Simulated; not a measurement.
# I2O4Br4Bi2, PBE: a self-consistent calculation at fixed positions

Program: an electronic-structure code (development build), plane waves with its own PAW datasets. The cell is a stack of two films. It was generated, and needn't be a real material.

## Input

Lengths are in Å, energies in eV and positions fractional. Keys for the starting density, mixing and convergence are left out.

```yaml
crystal:
  lattice:
    - [8.208251, -0.050149, 0.378804]
    - [0.022535, -3.993319, -0.097659]
    - [0.402547, 0.230945, 8.470998]
  atoms:
    - { symbol: I, position: [0.389049, 0.570924, 0.336798] }
    - { symbol: I, position: [0.162934, 0.073775, 0.113846] }
    - { symbol: O, position: [0.267668, 0.053453, 0.325834] }
    - { symbol: O, position: [0.294532, 0.550362, 0.10418] }
    - { symbol: Br, position: [0.597003, 0.075249, 0.344077] }
    - { symbol: Br, position: [0.940185, 0.540525, 0.115521] }
    - { symbol: Bi, position: [0.539245, 0.963962, 0.84503] }
    - { symbol: Bi, position: [0.223713, 0.477576, 0.620607] }
    - { symbol: O, position: [0.393269, 0.468315, 0.849165] }
    - { symbol: O, position: [0.378386, 0.990812, 0.630554] }
    - { symbol: Br, position: [0.02463, 0.987413, 0.854627] }
    - { symbol: Br, position: [0.732498, 0.490097, 0.628405] }
kpoints:
  mp_grid: { grid: [3, 5, 2], shift: [0.0, 0.5, 0.5] }
magnetization:
  spin_polarized: false
scf:
  occupations: { method: fermi_dirac }
  lower_state_search: "off"
hamiltonian:
  pseudopotentials: { kind: paw }
  xc: pbe
basis:
  ecutwfc: 420
```

## Result

- Free energy: -53210.3688 eV per cell, -4434.1974 eV per atom (its zero depends on the PAW datasets)
- Energy extrapolated to zero smearing: -53210.3051 eV per cell
- Valence electrons: 116
- k-points at the start of the run: 15
- Spin: not polarised

Electrons near each atom are the smooth valence density's integral over a sphere (radii in Å: I 1.40, O 0.95, Br 1.40, Bi 1.40). The spheres may overlap, only waves up to 11 Å⁻¹ are summed, and the values aren't ionic charges.

| Atom | Electrons |
|---|---|
| I 1 | 15.17 |
| I 2 | 15.11 |
| O 3 | 5.66 |
| O 4 | 5.56 |
| Br 5 | 6.14 |
| Br 6 | 6.16 |
| Bi 7 | 12.56 |
| Bi 8 | 12.67 |
| O 9 | 5.53 |
| O 10 | 5.54 |
| Br 11 | 6.15 |
| Br 12 | 6.03 |

Long-wave Fourier components of the smooth valence density, as its integral over the cell times exp(-iG·r), in electrons:

| h k l | d, Å | Re | Im |
|---|---|---|---|
| 0 0 1 | 8.435 | 3.47 | -2.60 |
| 1 0 0 | 8.180 | -19.4 | -40.9 |
| 1 0 1 | 6.169 | 0.96 | -4.58 |
| 1 0 -1 | 5.615 | 24.2 | 4.82 |
| 0 0 2 | 4.218 | -13.5 | -3.51 |
| 2 0 0 | 4.090 | -7.54 | 3.96 |
| 0 1 0 | 3.989 | -0.70 | -0.96 |
| 1 0 2 | 3.901 | -1.32 | -23.7 |
| 2 0 1 | 3.824 | 16.5 | -1.69 |
| 0 1 -1 | 3.682 | 14.1 | -2.63 |
| 1 0 -2 | 3.613 | 21.9 | 27.7 |
| 1 1 0 | 3.607 | -0.65 | -0.88 |
| 1 -1 0 | 3.564 | 4.57 | 10.5 |
| 2 0 -1 | 3.552 | 7.38 | -16.2 |

This state isn't known to be the ground state.
